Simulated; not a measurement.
# Ge2Si2O7, PBEsol: a self-consistent calculation at fixed positions

Program: an electronic-structure code (development build), plane waves with its own PAW datasets. The cell is a known structure type with other elements put in, at an estimated volume. It was generated, and needn't be a real material.

## Input

Lengths are in Å, energies in eV and positions fractional. Keys for the starting density, mixing and convergence are left out.

```yaml
crystal:
  lattice:
    - [3.155877, 4.097973, 0.0]
    - [3.155877, -4.097973, 0.0]
    - [1.004051, 0.0, -4.369904]
  atoms:
    - { symbol: Ge, position: [0.30771, 0.69229, 0.0] }
    - { symbol: Ge, position: [0.69229, 0.30771, 0.0] }
    - { symbol: Si, position: [0.2203, 0.2203, 0.5899] }
    - { symbol: Si, position: [0.7797, 0.7797, 0.4101] }
    - { symbol: O, position: [0.0, 0.0, 0.5] }
    - { symbol: O, position: [0.3902, 0.3902, 0.2823] }
    - { symbol: O, position: [0.6098, 0.6098, 0.7177] }
    - { symbol: O, position: [0.3912, 0.0784, 0.7817] }
    - { symbol: O, position: [0.9216, 0.6088, 0.2183] }
    - { symbol: O, position: [0.6088, 0.9216, 0.2183] }
    - { symbol: O, position: [0.0784, 0.3912, 0.7817] }
kpoints:
  mp_grid: { grid: [4, 4, 4], shift: [0.5, 0.5, 0.5] }
magnetization:
  spin_polarized: false
scf:
  occupations: { method: fermi_dirac }
  lower_state_search: "off"
hamiltonian:
  pseudopotentials: { kind: paw }
  xc: pbesol
basis:
  ecutwfc: 420
```

## Result

- Free energy: -13678.2750 eV per cell, -1243.4795 eV per atom (its zero depends on the PAW datasets)
- Energy extrapolated to zero smearing: -13678.2302 eV per cell
- Valence electrons: 78
- k-points at the start of the run: 20
- Spin: not polarised

Electrons near each atom are the smooth valence density's integral over a sphere (radii in Å: Ge 1.40, Si 1.40, O 0.95). The spheres may overlap, only waves up to 11 Å⁻¹ are summed, and the values aren't ionic charges.

| Atom | Electrons |
|---|---|
| Ge 1 | 13.23 |
| Ge 2 | 13.23 |
| Si 3 | 8.83 |
| Si 4 | 8.83 |
| O 5 | 6.13 |
| O 6 | 5.94 |
| O 7 | 5.94 |
| O 8 | 5.89 |
| O 9 | 5.89 |
| O 10 | 5.89 |
| O 11 | 5.89 |

Long-wave Fourier components of the smooth valence density, as its integral over the cell times exp(-iG·r), in electrons:

| h k l | d, Å | Re | Im |
|---|---|---|---|
| 0 1 0 | 4.920 | -9.21 | 0.00 |
| 1 0 0 | 4.920 | -9.21 | 0.00 |
| 0 0 1 | 4.370 | 15.9 | 0.00 |
| 1 -1 0 | 4.098 | -5.20 | 0.00 |
| 0 1 1 | 3.603 | -5.00 | 0.00 |
| 1 0 1 | 3.603 | -5.00 | 0.00 |
| 1 1 0 | 3.076 | 5.70 | 0.00 |
| 0 1 -1 | 3.010 | -15.2 | 0.00 |
| 1 0 -1 | 3.010 | -15.2 | 0.00 |
| 1 -1 1 | 2.989 | -23.5 | 0.00 |
| 1 -1 -1 | 2.989 | -23.5 | 0.00 |
| 1 1 1 | 2.831 | 23.5 | 0.00 |
| 1 -2 0 | 2.497 | 11.8 | 0.00 |
| 2 -1 0 | 2.497 | 11.8 | 0.00 |

This state isn't known to be the ground state.
